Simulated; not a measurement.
# C4O4, PBE: a self-consistent calculation at fixed positions

Program: an electronic-structure code (development build), plane waves with its own PAW datasets. The cell is strained, with displaced atoms. It was generated, and needn't be a real material.

## Input

Lengths are in Å, energies in eV and positions fractional. Keys for the starting density, mixing and convergence are left out.

```yaml
crystal:
  lattice:
    - [5.63112777, -0.03824401, 0.05424577]
    - [-0.03824401, 5.63855835, -0.06977675]
    - [0.05424577, -0.06977675, 5.6368336]
  atoms:
    - { symbol: C, position: [0.96588606, 0.94825238, 0.94548599] }
    - { symbol: C, position: [0.52776415, 0.02968277, 0.46822573] }
    - { symbol: C, position: [0.44835826, 0.55672162, 0.03101292] }
    - { symbol: C, position: [0.03553803, 0.45937078, 0.55229386] }
    - { symbol: O, position: [0.06193018, 0.05607627, 0.06591309] }
    - { symbol: O, position: [0.43576797, 0.93061298, 0.55539168] }
    - { symbol: O, position: [0.5606666, 0.42767074, 0.92327731] }
    - { symbol: O, position: [0.92565343, 0.56838376, 0.43666984] }
kpoints:
  mp_grid: { grid: [3, 3, 3], shift: [0.0, 0.5, 0.0] }
magnetization:
  spin_polarized: false
scf:
  occupations: { method: fermi_dirac, width: 0.0157 }
  lower_state_search: "off"
hamiltonian:
  pseudopotentials: { kind: paw }
  xc: pbe
basis:
  ecutwfc: 420
```

## Result

- Free energy: -3260.4482 eV per cell, -407.5560 eV per atom (its zero depends on the PAW datasets)
- Energy extrapolated to zero smearing: -3260.4482 eV per cell
- Valence electrons: 40
- k-points at the start of the run: 14
- Spin: not polarised

Electrons near each atom are the smooth valence density's integral over a sphere (radii in Å: C 1.06, O 0.95). The spheres may overlap, only waves up to 11 Å⁻¹ are summed, and the values aren't ionic charges.

| Atom | Electrons |
|---|---|
| C 1 | 5.21 |
| C 2 | 6.17 |
| C 3 | 4.75 |
| C 4 | 4.86 |
| O 5 | 6.16 |
| O 6 | 6.52 |
| O 7 | 5.99 |
| O 8 | 6.03 |

Long-wave Fourier components of the smooth valence density, as its integral over the cell times exp(-iG·r), in electrons:

| h k l | d, Å | Re | Im |
|---|---|---|---|
| 0 1 0 | 5.637 | 0.36 | 1.02 |
| 0 0 1 | 5.635 | -0.39 | 0.94 |
| 1 0 0 | 5.630 | -0.12 | -0.18 |
| 0 1 -1 | 4.035 | -0.42 | -3.51 |
| 1 0 1 | 4.021 | 0.38 | -4.79 |
| 1 -1 0 | 4.010 | -0.21 | -4.80 |
| 1 1 0 | 3.957 | 0.07 | -4.39 |
| 1 0 -1 | 3.945 | 0.68 | 3.65 |
| 0 1 1 | 3.937 | 0.35 | -4.94 |
| 1 -1 1 | 3.316 | 22.4 | -0.25 |
| 1 1 -1 | 3.244 | 23.2 | -0.23 |
| 1 1 1 | 3.233 | 22.1 | 2.35 |
| 1 -1 -1 | 3.220 | 21.8 | 0.64 |
| 0 2 0 | 2.818 | 17.8 | 0.77 |

This state isn't known to be the ground state.
